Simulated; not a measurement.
# S4Al2Cu2, r2SCAN: a self-consistent calculation at fixed positions

Program: an electronic-structure code (development build), plane waves with its own PAW datasets. The cell matches entry 1542201 of the Crystallography Open Database, at 1.040 times its volume per atom.

## Input

Lengths are in Å, energies in eV and positions fractional. Keys for the starting density, mixing and convergence are left out.

```yaml
crystal:
  lattice:
    - [-2.69065047, 2.69065047, 5.27797024]
    - [2.69065047, -2.69065047, 5.27797024]
    - [2.69065047, 2.69065047, -5.27797024]
  atoms:
    - { symbol: S, position: [0.375, 0.395, 0.52] }
    - { symbol: S, position: [0.605, 0.125, 0.98] }
    - { symbol: S, position: [0.875, 0.855, 0.48] }
    - { symbol: S, position: [0.145, 0.625, 0.02] }
    - { symbol: Al, position: [0.5, 0.5, 0.0] }
    - { symbol: Al, position: [0.25, 0.75, 0.5] }
    - { symbol: Cu, position: [0.0, 0.0, 0.0] }
    - { symbol: Cu, position: [0.75, 0.25, 0.5] }
kpoints:
  mp_grid: { grid: [4, 4, 5], shift: [0.0, 0.0, 0.0] }
magnetization:
  spin_polarized: true
scf:
  occupations: { method: fermi_dirac }
hamiltonian:
  pseudopotentials: { kind: paw }
  xc: r2scan
basis:
  ecutwfc: 500
```

## Result

- Free energy: -17974.1942 eV per cell, -2246.7743 eV per atom (its zero depends on the PAW datasets)
- Energy extrapolated to zero smearing: -17974.1942 eV per cell
- Valence electrons: 68
- k-points at the start of the run: 27
- Spin: collinear, with every site's spin moment under 0.01 μB

Electrons near each atom are the smooth valence density's integral over a sphere (radii in Å: S 1.32, Al 1.40, Cu 1.40). The spheres may overlap, only waves up to 11 Å⁻¹ are summed, and the values aren't ionic charges.

| Atom | Electrons |
|---|---|
| S 1 | 5.56 |
| S 2 | 5.56 |
| S 3 | 5.56 |
| S 4 | 5.56 |
| Al 5 | 2.50 |
| Al 6 | 2.50 |
| Cu 7 | 18.57 |
| Cu 8 | 18.57 |

Long-wave Fourier components of the smooth valence density, as its integral over the cell times exp(-iG·r), in electrons:

| h k l | d, Å | Re | Im |
|---|---|---|---|
| 0 1 0 | 4.794 | 14.7 | -14.7 |
| 0 1 -1 | 4.794 | 14.7 | 14.7 |
| 1 0 0 | 4.794 | 14.7 | 14.7 |
| 1 0 -1 | 4.794 | 14.7 | -14.7 |
| 0 2 -1 | 3.087 | 30.5 | -11.1 |
| 1 1 0 | 3.087 | 30.5 | 11.1 |
| 1 1 -2 | 3.087 | 30.5 | 11.1 |
| 2 0 -1 | 3.087 | 30.5 | -11.1 |
| 1 2 -2 | 2.945 | 14.6 | -14.6 |
| 1 2 -1 | 2.945 | 14.6 | 14.6 |
| 2 1 -2 | 2.945 | 14.6 | 14.6 |
| 2 1 -1 | 2.945 | 14.6 | -14.6 |
| 1 -1 1 | 2.691 | 19.9 | 0.00 |
| 1 -1 -1 | 2.691 | 19.9 | 0.00 |

This state isn't known to be the ground state.
